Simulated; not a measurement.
# NH3, r2SCAN: a self-consistent calculation at fixed positions

Program: an electronic-structure code (development build), plane waves with its own PAW datasets. The system is an isolated atom, molecule or cluster in a periodic box.

## Input

Lengths are in Å, energies in eV and positions fractional. Keys for the starting density, mixing and convergence are left out.

```yaml
crystal:
  lattice:
    - [11.275868, 0.0, 0.0]
    - [0.0, 11.514323, 0.0]
    - [0.0, 0.0, 11.13725]
  atoms:
    - { symbol: "N", position: [0.471472003, 0.478958721, 0.537088952] }
    - { symbol: H, position: [0.490615568, 0.563003411, 0.533444607] }
    - { symbol: H, position: [0.446237936, 0.468302139, 0.451791963] }
    - { symbol: H, position: [0.553762064, 0.436996589, 0.548208037] }
kpoints:
  mp_grid: { grid: [1, 1, 1], shift: [0.0, 0.0, 0.0] }
magnetization:
  spin_polarized: false
scf:
  occupations: { method: fixed }
  lower_state_search: "off"
hamiltonian:
  pseudopotentials: { kind: paw }
  xc: r2scan
basis:
  ecutwfc: 500
```

## Result

- Free energy: -433.5584 eV per cell, -108.3896 eV per atom (its zero depends on the PAW datasets)
- Valence electrons: 8
- k-points at the start of the run: 1
- Spin: not polarised

Electrons near each atom are the smooth valence density's integral over a sphere (radii in Å: N 1.02, H 0.66). The spheres may overlap, only waves up to 11 Å⁻¹ are summed, and the values aren't ionic charges.

| Atom | Electrons |
|---|---|
| N 1 | 5.46 |
| H 2 | 1.02 |
| H 3 | 1.00 |
| H 4 | 0.90 |

Long-wave Fourier components of the smooth valence density, as its integral over the cell times exp(-iG·r), in electrons:

| h k l | d, Å | Re | Im |
|---|---|---|---|
| 0 1 0 | 11.514 | -7.58 | -0.88 |
| 1 0 0 | 11.276 | -7.55 | -1.04 |
| 0 0 1 | 11.137 | -7.49 | 1.44 |
| 1 1 0 | 8.056 | 7.08 | 1.82 |
| 1 -1 0 | 8.056 | 7.24 | 0.19 |
| 0 1 1 | 8.005 | 7.26 | -0.54 |
| 0 1 -1 | 8.005 | 6.94 | 2.17 |
| 1 0 1 | 7.924 | 7.21 | -0.40 |
| 1 0 -1 | 7.924 | 6.95 | 2.33 |
| 1 1 1 | 6.527 | -6.91 | -0.40 |
| 1 1 -1 | 6.527 | -6.37 | -2.98 |
| 1 -1 1 | 6.527 | -6.77 | 1.10 |
| 1 -1 -1 | 6.527 | -6.81 | -1.46 |
| 0 2 0 | 5.757 | 6.46 | 1.58 |

This state isn't known to be the ground state.
